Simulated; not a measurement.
# NaO3Fe2, PBE: a self-consistent calculation at fixed positions

Program: an electronic-structure code (development build), plane waves with its own PAW datasets. The cell matches entry 1529899 of the Crystallography Open Database, at 1.027 times its volume per atom.

## Input

Lengths are in Å, energies in eV and positions fractional. Keys for the starting density, mixing and convergence are left out.

```yaml
crystal:
  lattice:
    - [3.07420071, 0.0, 0.0]
    - [-1.53710035, 2.66233651, 0.0]
    - [0.0, 0.0, 7.84743456]
  symmetry: { detect: false, time_reversal: true }
  atoms:
    - { symbol: Na, position: [0.0, 0.0, 0.5] }
    - { symbol: O, position: [0.33333, 0.66667, 0.665] }
    - { symbol: O, position: [0.66667, 0.33333, 0.335] }
    - { symbol: O, position: [0.0, 0.0, 0.0] }
    - { symbol: Fe, position: [0.33333, 0.66667, 0.1647], spin: 4.0 }
    - { symbol: Fe, position: [0.66667, 0.33333, 0.8353], spin: 4.0 }
kpoints:
  mp_grid: { grid: [7, 7, 3], shift: [0.0, 0.0, 0.5] }
magnetization:
  spin_polarized: true
scf:
  occupations: { method: fermi_dirac }
  lower_state_search: standard
hamiltonian:
  pseudopotentials: { kind: paw }
  xc: pbe
basis:
  ecutwfc: 420
```

## Result

- Free energy: -12148.4821 eV per cell, -2024.7470 eV per atom (its zero depends on the PAW datasets)
- Energy extrapolated to zero smearing: -12148.4224 eV per cell
- Valence electrons: 59
- k-points at the start of the run: 74
- Spin: collinear
- Total spin moment of the cell: about 0.0 μB

Electrons near each atom are the smooth valence density's integral over a sphere (radii in Å: Na 1.40, O 0.95, Fe 1.40). The spheres may overlap, only waves up to 11 Å⁻¹ are summed, and the values aren't ionic charges. The spin moments are the program's own, from other spheres that don't overlap.

| Atom | Electrons | Spin moment, μB |
|---|---|---|
| Na 1 | 8.88 | 0.00 |
| O 2 | 5.58 | -0.39 |
| O 3 | 5.58 | 0.39 |
| O 4 | 5.65 | 0.00 |
| Fe 5 | 15.21 | 3.58 |
| Fe 6 | 15.21 | -3.58 |

Long-wave Fourier components of the smooth valence density, as its integral over the cell times exp(-iG·r), in electrons:

| h k l | d, Å | Re | Im |
|---|---|---|---|
| 0 0 1 | 7.847 | 6.61 | 0.00 |
| 0 0 2 | 3.924 | -4.71 | 0.00 |
| 0 1 0 | 2.662 | -4.17 | 0.00 |
| 1 0 0 | 2.662 | -4.17 | 0.00 |
| 1 -1 0 | 2.662 | -4.18 | 0.00 |
| 0 0 3 | 2.616 | -14.9 | 0.00 |
| 0 1 1 | 2.521 | 3.77 | 0.00 |
| 0 1 -1 | 2.521 | -14.7 | 0.00 |
| 1 0 1 | 2.521 | -14.7 | 0.00 |
| 1 0 -1 | 2.521 | 3.77 | 0.00 |
| 1 -1 1 | 2.521 | 3.77 | 0.00 |
| 1 -1 -1 | 2.521 | -14.7 | 0.00 |
| 0 1 2 | 2.203 | 34.2 | 0.00 |
| 0 1 -2 | 2.203 | -3.97 | 0.00 |

This state isn't known to be the ground state.
